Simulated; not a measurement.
# TlCl5, r2SCAN: a self-consistent calculation at fixed positions

Program: an electronic-structure code (development build), plane waves with its own PAW datasets. The cell is a known structure type with other elements put in, then strained and with its atoms displaced. It was generated, and needn't be a real material.

## Input

Lengths are in Å, energies in eV and positions fractional. Keys for the starting density, mixing and convergence are left out.

```yaml
crystal:
  lattice:
    - [0.000675, 0.005393, 5.186764]
    - [3.954907, -3.95404, 2.589785]
    - [3.954733, 3.954541, -2.588756]
  atoms:
    - { symbol: Tl, position: [0.974454, 0.018247, 0.976835] }
    - { symbol: Cl, position: [0.51334, 0.969787, 0.98768] }
    - { symbol: Cl, position: [0.070658, 0.182923, 0.393694] }
    - { symbol: Cl, position: [0.270421, 0.619667, 0.202008] }
    - { symbol: Cl, position: [0.924694, 0.7931, 0.63443] }
    - { symbol: Cl, position: [0.691876, 0.355517, 0.825945] }
kpoints:
  mp_grid: { grid: [4, 3, 3], shift: [0.5, 0.5, 0.5] }
magnetization:
  spin_polarized: false
scf:
  occupations: { method: fermi_dirac }
  lower_state_search: "off"
hamiltonian:
  pseudopotentials: { kind: paw }
  xc: r2scan
basis:
  ecutwfc: 500
```

## Result

- Free energy: -16875.9282 eV per cell, -2812.6547 eV per atom (its zero depends on the PAW datasets)
- Energy extrapolated to zero smearing: -16875.7644 eV per cell
- Valence electrons: 48
- k-points at the start of the run: 18
- Spin: not polarised

Electrons near each atom are the smooth valence density's integral over a sphere (radii in Å: Tl 1.40, Cl 1.28). The spheres may overlap, only waves up to 11 Å⁻¹ are summed, and the values aren't ionic charges.

| Atom | Electrons |
|---|---|
| Tl 1 | 11.67 |
| Cl 2 | 6.17 |
| Cl 3 | 6.04 |
| Cl 4 | 6.01 |
| Cl 5 | 6.16 |
| Cl 6 | 6.38 |

Long-wave Fourier components of the smooth valence density, as its integral over the cell times exp(-iG·r), in electrons:

| h k l | d, Å | Re | Im |
|---|---|---|---|
| 0 0 1 | 5.595 | 12.0 | 2.29 |
| 0 1 0 | 5.594 | 12.1 | -0.41 |
| 1 0 0 | 4.342 | 10.5 | 1.78 |
| 1 1 0 | 4.338 | 11.6 | 1.51 |
| 1 0 -1 | 4.337 | 8.56 | 2.23 |
| 1 1 -1 | 4.334 | 10.5 | 0.00 |
| 0 1 -1 | 3.957 | 7.89 | -2.55 |
| 0 1 1 | 3.955 | 8.66 | 1.55 |
| 1 0 1 | 2.926 | -9.84 | 2.35 |
| 1 -1 0 | 2.925 | 4.10 | 2.22 |
| 1 1 1 | 2.924 | 4.20 | 1.22 |
| 1 -1 -1 | 2.923 | -9.65 | 1.03 |
| 1 2 0 | 2.922 | -8.87 | -4.18 |
| 1 0 -2 | 2.921 | 6.06 | 1.02 |

This state isn't known to be the ground state.
